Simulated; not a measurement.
# Ti2O6La2, PBE: a self-consistent calculation at fixed positions

Program: an electronic-structure code (development build), plane waves with its own PAW datasets. The cell is a known structure type with other elements put in, at an estimated volume. It was generated, and needn't be a real material.

## Input

Lengths are in Å, energies in eV and positions fractional. Keys for the starting density, mixing and convergence are left out.

```yaml
crystal:
  lattice:
    - [4.00619241, 0.0, 0.0]
    - [0.0, 4.00619241, 0.0]
    - [0.0, 0.0, 8.01238483]
  atoms:
    - { symbol: Ti, position: [0.0, 0.0, 0.0], spin: 1.0 }
    - { symbol: Ti, position: [0.0, 0.0, 0.5], spin: 1.0 }
    - { symbol: O, position: [0.5, 0.0, 0.0] }
    - { symbol: O, position: [0.5, 0.0, 0.5] }
    - { symbol: O, position: [0.0, 0.5, 0.0] }
    - { symbol: O, position: [0.0, 0.5, 0.5] }
    - { symbol: O, position: [0.0, 0.0, 0.25] }
    - { symbol: O, position: [0.0, 0.0, 0.75] }
    - { symbol: La, position: [0.5, 0.5, 0.25] }
    - { symbol: La, position: [0.5, 0.5, 0.75] }
kpoints:
  mp_grid: { grid: [5, 5, 3], shift: [0.5, 0.5, 0.0] }
magnetization:
  spin_polarized: true
scf:
  occupations: { method: gaussian, width: 0.0784 }
hamiltonian:
  pseudopotentials: { kind: paw }
  xc: pbe
basis:
  ecutwfc: 420
```

## Result

- Free energy: -20920.9701 eV per cell, -2092.0970 eV per atom (its zero depends on the PAW datasets)
- Energy extrapolated to zero smearing: -20920.9638 eV per cell
- Valence electrons: 82
- k-points at the start of the run: 12
- Spin: collinear, with every site's spin moment under 0.01 μB

Electrons near each atom are the smooth valence density's integral over a sphere (radii in Å: Ti 1.40, O 0.95, La 1.40). The spheres may overlap, only waves up to 11 Å⁻¹ are summed, and the values aren't ionic charges.

| Atom | Electrons |
|---|---|
| Ti 1 | 11.83 |
| Ti 2 | 11.83 |
| O 3 | 5.70 |
| O 4 | 5.70 |
| O 5 | 5.70 |
| O 6 | 5.70 |
| O 7 | 5.70 |
| O 8 | 5.70 |
| La 9 | 8.10 |
| La 10 | 8.10 |

Long-wave Fourier components of the smooth valence density, as the integral over the cell of the density times exp(-iG·r), in electrons:

| h k l | d, Å | Re | Im |
|---|---|---|---|
| 0 0 2 | 4.006 | 16.1 | 0.00 |
| 0 1 0 | 4.006 | 16.1 | 0.00 |
| 1 0 0 | 4.006 | 16.1 | 0.00 |
| 0 1 2 | 2.833 | 12.4 | 0.00 |
| 0 1 -2 | 2.833 | 12.4 | 0.00 |
| 1 0 2 | 2.833 | 12.4 | 0.00 |
| 1 0 -2 | 2.833 | 12.4 | 0.00 |
| 1 1 0 | 2.833 | 12.4 | 0.00 |
| 1 -1 0 | 2.833 | 12.4 | 0.00 |
| 1 1 2 | 2.313 | -15.0 | 0.00 |
| 1 1 -2 | 2.313 | -15.0 | 0.00 |
| 1 -1 2 | 2.313 | -15.0 | 0.00 |
| 1 -1 -2 | 2.313 | -15.0 | 0.00 |
| 0 0 4 | 2.003 | 30.6 | 0.00 |

This state isn't known to be the ground state.
